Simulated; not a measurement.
# Tl4F6C2, r2SCAN: a self-consistent calculation at fixed positions

Program: an electronic-structure code (development build), plane waves with its own PAW datasets. The cell is a known structure type with other elements put in, then strained and with its atoms displaced. It was generated, and needn't be a real material.

## Input

Lengths are in Å, energies in eV and positions fractional. Keys for the starting density, mixing and convergence are left out.

```yaml
crystal:
  lattice:
    - [0.023162, 5.383597, -0.007083]
    - [6.243758, -2.664769, -0.108567]
    - [-2.151054, 2.69035, -6.162038]
  atoms:
    - { symbol: Tl, position: [0.056359, 0.82081, 0.720005] }
    - { symbol: Tl, position: [0.937398, 0.183025, 0.306146] }
    - { symbol: Tl, position: [0.368609, 0.455326, 0.73695] }
    - { symbol: Tl, position: [0.606788, 0.536257, 0.272826] }
    - { symbol: F, position: [0.363437, 0.205547, 0.998657] }
    - { symbol: F, position: [0.188028, 0.819069, 0.009807] }
    - { symbol: F, position: [0.61893, 0.792974, 0.010937] }
    - { symbol: F, position: [0.838505, 0.193024, 0.956153] }
    - { symbol: F, position: [0.682637, 0.006444, 0.660033] }
    - { symbol: F, position: [0.343188, 0.000166, 0.328181] }
    - { symbol: C, position: [0.60283, 0.113744, 0.895924] }
    - { symbol: C, position: [0.392073, 0.859732, 0.090297] }
kpoints:
  mp_grid: { grid: [4, 3, 3], shift: [0.5, 0.0, 0.0] }
magnetization:
  spin_polarized: false
scf:
  occupations: { method: fermi_dirac }
  lower_state_search: "off"
hamiltonian:
  pseudopotentials: { kind: paw }
  xc: r2scan
basis:
  ecutwfc: 500
```

## Result

- Free energy: -51180.8408 eV per cell, -4265.0701 eV per atom (its zero depends on the PAW datasets)
- Energy extrapolated to zero smearing: -51180.7738 eV per cell
- Valence electrons: 102
- k-points at the start of the run: 18
- Spin: not polarised

Electrons near each atom are the smooth valence density's integral over a sphere (radii in Å: Tl 1.40, F 0.96, C 1.06). The spheres may overlap, only waves up to 11 Å⁻¹ are summed, and the values aren't ionic charges.

| Atom | Electrons |
|---|---|
| Tl 1 | 11.25 |
| Tl 2 | 11.22 |
| Tl 3 | 11.25 |
| Tl 4 | 11.23 |
| F 5 | 6.80 |
| F 6 | 6.94 |
| F 7 | 6.93 |
| F 8 | 6.89 |
| F 9 | 6.75 |
| F 10 | 6.71 |
| C 11 | 4.74 |
| C 12 | 5.18 |

Long-wave Fourier components of the smooth valence density, as its integral over the cell times exp(-iG·r), in electrons:

| h k l | d, Å | Re | Im |
|---|---|---|---|
| 0 0 1 | 6.196 | 16.3 | 1.51 |
| 0 1 0 | 5.939 | 14.3 | -0.70 |
| 0 1 -1 | 5.177 | 12.8 | 1.03 |
| 1 0 0 | 4.788 | -9.82 | -1.40 |
| 1 -1 1 | 4.765 | -6.08 | -1.30 |
| 1 0 1 | 4.384 | -0.40 | 0.32 |
| 1 -1 0 | 4.355 | 3.94 | 2.27 |
| 0 1 1 | 3.740 | -1.28 | 2.43 |
| 1 0 -1 | 3.384 | -10.1 | -5.25 |
| 1 -1 2 | 3.382 | -13.2 | -0.25 |
| 1 1 0 | 3.311 | 14.5 | -0.48 |
| 1 -2 1 | 3.283 | 10.9 | -1.19 |
| 0 1 -2 | 3.188 | -1.75 | -0.25 |
| 0 0 2 | 3.098 | -8.98 | 4.06 |

This state isn't known to be the ground state.
